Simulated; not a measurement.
# Pu2O4, r2SCAN: a self-consistent calculation at fixed positions

Program: an electronic-structure code (development build), plane waves with its own PAW datasets. The cell is a known structure type with other elements put in, at an estimated volume. It was generated, and needn't be a real material.

## Input

Lengths are in Å, energies in eV and positions fractional. Keys for the starting density, mixing and convergence are left out.

```yaml
crystal:
  lattice:
    - [2.73451427, 2.73451427, 0.0]
    - [-2.73451427, 2.73451427, 0.0]
    - [0.0, 0.0, 5.46902853]
  atoms:
    - { symbol: Pu, position: [0.0, 0.0, 0.0], spin: 4.0 }
    - { symbol: Pu, position: [0.5, 0.5, 0.5], spin: 4.0 }
    - { symbol: O, position: [0.5, 0.0, 0.25] }
    - { symbol: O, position: [0.0, 0.5, 0.75] }
    - { symbol: O, position: [0.5, 0.0, 0.75] }
    - { symbol: O, position: [0.0, 0.5, 0.25] }
kpoints:
  mp_grid: { grid: [5, 5, 4], shift: [0.0, 0.0, 0.0] }
magnetization:
  spin_polarized: true
scf:
  occupations: { method: fermi_dirac, width: 0.0386 }
hamiltonian:
  pseudopotentials: { kind: paw }
  xc: r2scan
basis:
  ecutwfc: 500
```

## Result

- Free energy: -32442.2816 eV per cell, -5407.0469 eV per atom (its zero depends on the PAW datasets)
- Energy extrapolated to zero smearing: -32442.2816 eV per cell
- Valence electrons: 56
- k-points at the start of the run: 51 (the crystal's symmetry wasn't imposed)
- Spin: collinear
- Total spin moment of the cell: about 8.0 μB

Electrons near each atom are the smooth valence density's integral over a sphere (radii in Å: Pu 1.40, O 0.95). The spheres may overlap, only waves up to 11 Å⁻¹ are summed, and the values aren't ionic charges. The spin moments are the program's own, from other spheres that don't overlap.

| Atom | Electrons | Spin moment, μB |
|---|---|---|
| Pu 1 | 13.14 | 3.70 |
| Pu 2 | 13.14 | 3.70 |
| O 3 | 5.73 | -0.04 |
| O 4 | 5.73 | -0.04 |
| O 5 | 5.73 | -0.04 |
| O 6 | 5.73 | -0.04 |

Long-wave Fourier components of the smooth valence density, as the integral over the cell of the density times exp(-iG·r), in electrons:

| h k l | d, Å | Re | Im |
|---|---|---|---|
| 0 1 1 | 3.158 | 15.7 | 0.00 |
| 0 1 -1 | 3.158 | 15.7 | 0.00 |
| 1 0 1 | 3.158 | 15.7 | 0.00 |
| 1 0 -1 | 3.158 | 15.7 | 0.00 |
| 1 1 0 | 2.735 | -4.20 | 0.00 |
| 1 -1 0 | 2.735 | -4.20 | 0.00 |
| 0 0 2 | 2.735 | -4.20 | 0.00 |
| 1 1 1 | 2.446 | -0.02 | 0.00 |
| 1 -1 1 | 2.446 | 0.02 | 0.00 |
| 0 2 0 | 1.934 | 17.8 | 0.00 |
| 2 0 0 | 1.934 | 17.8 | 0.00 |
| 1 1 2 | 1.934 | 17.9 | 0.00 |
| 1 1 -2 | 1.934 | 17.9 | 0.00 |
| 1 -1 2 | 1.934 | 17.9 | 0.00 |

This state isn't known to be the ground state. An open f shell has many self-consistent states, and a run often ends in a higher one.
